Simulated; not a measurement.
# La4Ni4O12, PBE +U: a self-consistent calculation at fixed positions

Program: an electronic-structure code (development build), plane waves with its own PAW datasets. The cell matches entry 1000308 of the Crystallography Open Database, at 1.032 times its volume per atom.

## Input

Lengths are in Å, energies in eV and positions fractional. Keys for the starting density, mixing and convergence are left out.

```yaml
crystal:
  lattice:
    - [2.75592914, -1.59113658, 8.82772591]
    - [-2.75592914, 1.59113658, 4.41386295]
    - [2.75592914, 4.77340975, 0.0]
  atoms:
    - { symbol: La, position: [0.25, 0.25, 0.0] }
    - { symbol: La, position: [0.75, 0.25, 0.5] }
    - { symbol: La, position: [0.25, 0.75, 0.5] }
    - { symbol: La, position: [0.75, 0.75, 0.0] }
    - { symbol: Ni, position: [0.0, 0.0, 0.0] }
    - { symbol: Ni, position: [0.5, 0.0, 0.5] }
    - { symbol: Ni, position: [0.0, 0.5, 0.5] }
    - { symbol: Ni, position: [0.5, 0.5, 0.0] }
    - { symbol: O, position: [0.0234, 0.7032, 0.7734] }
    - { symbol: O, position: [0.5234, 0.7032, 0.2734] }
    - { symbol: O, position: [0.4766, 0.7968, 0.7734] }
    - { symbol: O, position: [0.9766, 0.7968, 0.2734] }
    - { symbol: O, position: [0.25, 0.25, 0.4532] }
    - { symbol: O, position: [0.75, 0.25, 0.9532] }
    - { symbol: O, position: [0.4766, 0.2968, 0.7266] }
    - { symbol: O, position: [0.9766, 0.2968, 0.2266] }
    - { symbol: O, position: [0.0234, 0.2032, 0.7266] }
    - { symbol: O, position: [0.5234, 0.2032, 0.2266] }
    - { symbol: O, position: [0.25, 0.75, 0.0468] }
    - { symbol: O, position: [0.75, 0.75, 0.5468] }
kpoints:
  mp_grid: { grid: [3, 4, 3], shift: [0.0, 0.5, 0.0] }
magnetization:
  spin_polarized: true
scf:
  occupations: { method: fermi_dirac, width: 0.0112 }
hamiltonian:
  pseudopotentials: { kind: paw }
  xc: pbe
  hubbard:
    projectors: all-electron-ortho-atomic
    sites: [{ species: Ni, l: d, u_eff: 1.57 }]
basis:
  ecutwfc: 420
```

## Result

- Free energy: -55178.8235 eV per cell, -2758.9412 eV per atom (its zero depends on the PAW datasets)
- Energy extrapolated to zero smearing: -55178.8232 eV per cell
- Valence electrons: 188
- k-points at the start of the run: 12
- Spin: collinear
- Total spin moment of the cell: about -4.0 μB

Electrons near each atom are the smooth valence density's integral over a sphere (radii in Å: La 1.40, Ni 1.38, O 0.95). The spheres may overlap, only waves up to 11 Å⁻¹ are summed, and the values aren't ionic charges. The spin moments are the program's own, from other spheres that don't overlap.

| Atom | Electrons | Spin moment, μB |
|---|---|---|
| La 1 | 8.13 | 0.00 |
| La 2 | 8.13 | 0.00 |
| La 3 | 8.13 | 0.00 |
| La 4 | 8.13 | 0.00 |
| Ni 5 | 18.41 | -0.93 |
| Ni 6 | 18.41 | -0.93 |
| Ni 7 | 18.41 | -0.93 |
| Ni 8 | 18.41 | -0.93 |
| O 9 | 5.66 | -0.01 |
| O 10 | 5.66 | -0.01 |
| O 11 | 5.66 | -0.01 |
| O 12 | 5.66 | -0.01 |
| O 13 | 5.66 | 0.00 |
| O 14 | 5.66 | 0.00 |
| O 15 | 5.66 | -0.01 |
| O 16 | 5.66 | -0.01 |
| O 17 | 5.66 | -0.01 |
| O 18 | 5.66 | -0.01 |
| O 19 | 5.66 | 0.00 |
| O 20 | 5.66 | 0.00 |

Long-wave Fourier components of the smooth valence density, as its integral over the cell times exp(-iG·r), in electrons:

| h k l | d, Å | Re | Im |
|---|---|---|---|
| 1 1 1 | 3.872 | 54.9 | 0.00 |
| 1 1 -1 | 3.872 | 54.9 | 0.00 |
| 2 0 0 | 3.872 | 55.0 | 0.00 |
| 0 0 2 | 2.756 | 46.8 | 0.00 |
| 1 -1 -1 | 2.756 | 46.8 | 0.00 |
| 1 -1 1 | 2.756 | 46.8 | 0.00 |
| 3 1 1 | 2.720 | 49.1 | 0.00 |
| 3 1 -1 | 2.720 | 49.1 | 0.00 |
| 2 2 0 | 2.720 | 49.1 | 0.00 |
| 2 1 2 | 2.338 | -16.7 | 0.00 |
| 2 1 -2 | 2.338 | 16.7 | 0.00 |
| 3 0 1 | 2.338 | 16.7 | 0.00 |
| 3 0 -1 | 2.338 | -16.7 | 0.00 |
| 1 2 1 | 2.338 | 16.7 | 0.00 |

This state isn't known to be the ground state.
